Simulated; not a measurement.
# Bi2Na4F8, r2SCAN: a self-consistent calculation at fixed positions

Program: an electronic-structure code (development build), plane waves with its own PAW datasets. The cell is a known structure type with other elements put in, at an estimated volume. It was generated, and needn't be a real material.

## Input

Lengths are in Å, energies in eV and positions fractional. Keys for the starting density, mixing and convergence are left out.

```yaml
crystal:
  lattice:
    - [3.53772, 0.0, 0.0]
    - [0.0, 10.090111, 0.0]
    - [-0.297631, 0.0, 5.97861]
  atoms:
    - { symbol: Bi, position: [0.0, 0.0, 0.0] }
    - { symbol: Bi, position: [0.0, 0.5, 0.5] }
    - { symbol: Na, position: [0.5128, 0.1826, 0.4272] }
    - { symbol: Na, position: [0.4872, 0.6826, 0.0728] }
    - { symbol: Na, position: [0.4872, 0.8174, 0.5728] }
    - { symbol: Na, position: [0.5128, 0.3174, 0.9272] }
    - { symbol: F, position: [0.5627, 0.4507, 0.2619] }
    - { symbol: F, position: [0.4373, 0.9507, 0.2381] }
    - { symbol: F, position: [0.4373, 0.5493, 0.7381] }
    - { symbol: F, position: [0.5627, 0.0493, 0.7619] }
    - { symbol: F, position: [0.0061, 0.1922, 0.1367] }
    - { symbol: F, position: [0.9939, 0.6922, 0.3633] }
    - { symbol: F, position: [0.9939, 0.8078, 0.8633] }
    - { symbol: F, position: [0.0061, 0.3078, 0.6367] }
kpoints:
  mp_grid: { grid: [5, 2, 3], shift: [0.5, 0.0, 0.0] }
magnetization:
  spin_polarized: false
scf:
  occupations: { method: fermi_dirac }
  lower_state_search: "off"
hamiltonian:
  pseudopotentials: { kind: paw }
  xc: r2scan
basis:
  ecutwfc: 500
```

## Result

- Free energy: -37261.8771 eV per cell, -2661.5626 eV per atom (its zero depends on the PAW datasets)
- Energy extrapolated to zero smearing: -37261.8146 eV per cell
- Valence electrons: 122
- k-points at the start of the run: 16
- Spin: not polarised

Electrons near each atom are the smooth valence density's integral over a sphere (radii in Å: Bi 1.40, Na 1.40, F 0.96). The spheres may overlap, only waves up to 11 Å⁻¹ are summed, and the values aren't ionic charges.

| Atom | Electrons |
|---|---|
| Bi 1 | 13.01 |
| Bi 2 | 13.01 |
| Na 3 | 8.22 |
| Na 4 | 8.22 |
| Na 5 | 8.22 |
| Na 6 | 8.22 |
| F 7 | 6.76 |
| F 8 | 6.76 |
| F 9 | 6.76 |
| F 10 | 6.76 |
| F 11 | 6.77 |
| F 12 | 6.77 |
| F 13 | 6.77 |
| F 14 | 6.77 |

Long-wave Fourier components of the smooth valence density, as its integral over the cell times exp(-iG·r), in electrons:

| h k l | d, Å | Re | Im |
|---|---|---|---|
| 0 1 1 | 5.144 | 19.5 | 0.00 |
| 0 1 -1 | 5.144 | 19.5 | 0.00 |
| 0 2 0 | 5.045 | 4.13 | 0.00 |
| 0 2 1 | 3.856 | -7.51 | 0.00 |
| 0 2 -1 | 3.856 | 7.51 | 0.00 |
| 1 0 0 | 3.533 | -7.79 | 0.00 |
| 1 1 0 | 3.335 | 3.85 | 0.00 |
| 1 -1 0 | 3.335 | -3.85 | 0.00 |
| 0 0 2 | 2.989 | 6.59 | 0.00 |
| 1 1 -1 | 2.972 | 36.8 | 0.00 |
| 1 -1 -1 | 2.972 | 36.8 | 0.00 |
| 0 3 1 | 2.931 | 26.4 | 0.00 |
| 0 3 -1 | 2.931 | 26.4 | 0.00 |
| 1 2 0 | 2.894 | 0.06 | 0.00 |

This state isn't known to be the ground state.
